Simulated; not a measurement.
# GaO2Br2, PBE: a self-consistent calculation at fixed positions

Program: an electronic-structure code (development build), plane waves with its own PAW datasets. The system is an isolated atom, molecule or cluster in a periodic box.

## Input

Lengths are in Å, energies in eV and positions fractional. Keys for the starting density, mixing and convergence are left out.

```yaml
crystal:
  lattice:
    - [10.144507, 0.0, 0.0]
    - [0.0, 10.144507, 0.0]
    - [0.0, 0.0, 10.144507]
  atoms:
    - { symbol: Ga, position: [0.5, 0.5, 0.5], spin: 1.0 }
    - { symbol: O, position: [0.589162356, 0.589162356, 0.589162356] }
    - { symbol: O, position: [0.589162356, 0.410837644, 0.410837644] }
    - { symbol: Br, position: [0.364652159, 0.635347841, 0.364652159] }
    - { symbol: Br, position: [0.364652159, 0.364652159, 0.635347841] }
kpoints:
  mp_grid: { grid: [1, 1, 1], shift: [0.0, 0.0, 0.0] }
magnetization:
  spin_polarized: true
scf:
  occupations: { method: fermi_dirac }
hamiltonian:
  pseudopotentials: { kind: paw }
  xc: pbe
basis:
  ecutwfc: 420
```

## Result

- Free energy: -10476.5736 eV per cell, -2095.3147 eV per atom (its zero depends on the PAW datasets)
- Energy extrapolated to zero smearing: -10476.4540 eV per cell
- Valence electrons: 39
- k-points at the start of the run: 1
- Spin: collinear
- Total spin moment of the cell: about 3.0 μB

Electrons near each atom are the smooth valence density's integral over a sphere (radii in Å: Ga 1.40, O 0.95, Br 1.40). The spheres may overlap, only waves up to 11 Å⁻¹ are summed, and the values aren't ionic charges. The spin moments are the program's own, from other spheres that don't overlap.

| Atom | Electrons | Spin moment, μB |
|---|---|---|
| Ga 1 | 14.67 | 0.05 |
| O 2 | 5.56 | 0.75 |
| O 3 | 5.56 | 0.75 |
| Br 4 | 5.94 | 0.26 |
| Br 5 | 5.94 | 0.26 |

Long-wave Fourier components of the smooth valence density, as its integral over the cell times exp(-iG·r), in electrons:

| h k l | d, Å | Re | Im |
|---|---|---|---|
| 0 0 1 | 10.145 | -30.8 | 0.00 |
| 0 1 0 | 10.145 | -30.8 | 0.00 |
| 1 0 0 | 10.145 | -30.8 | -3.35 |
| 0 1 1 | 7.173 | 28.6 | 0.00 |
| 0 1 -1 | 7.173 | 21.8 | 0.00 |
| 1 0 1 | 7.173 | 25.2 | 0.73 |
| 1 0 -1 | 7.173 | 25.2 | 0.73 |
| 1 1 0 | 7.173 | 25.2 | 0.73 |
| 1 -1 0 | 7.173 | 25.2 | 0.73 |
| 1 1 1 | 5.857 | -22.7 | -5.71 |
| 1 1 -1 | 5.857 | -19.8 | 6.98 |
| 1 -1 1 | 5.857 | -19.8 | 6.98 |
| 1 -1 -1 | 5.857 | -22.7 | -5.71 |
| 0 0 2 | 5.072 | 14.4 | 0.00 |

This state isn't known to be the ground state.
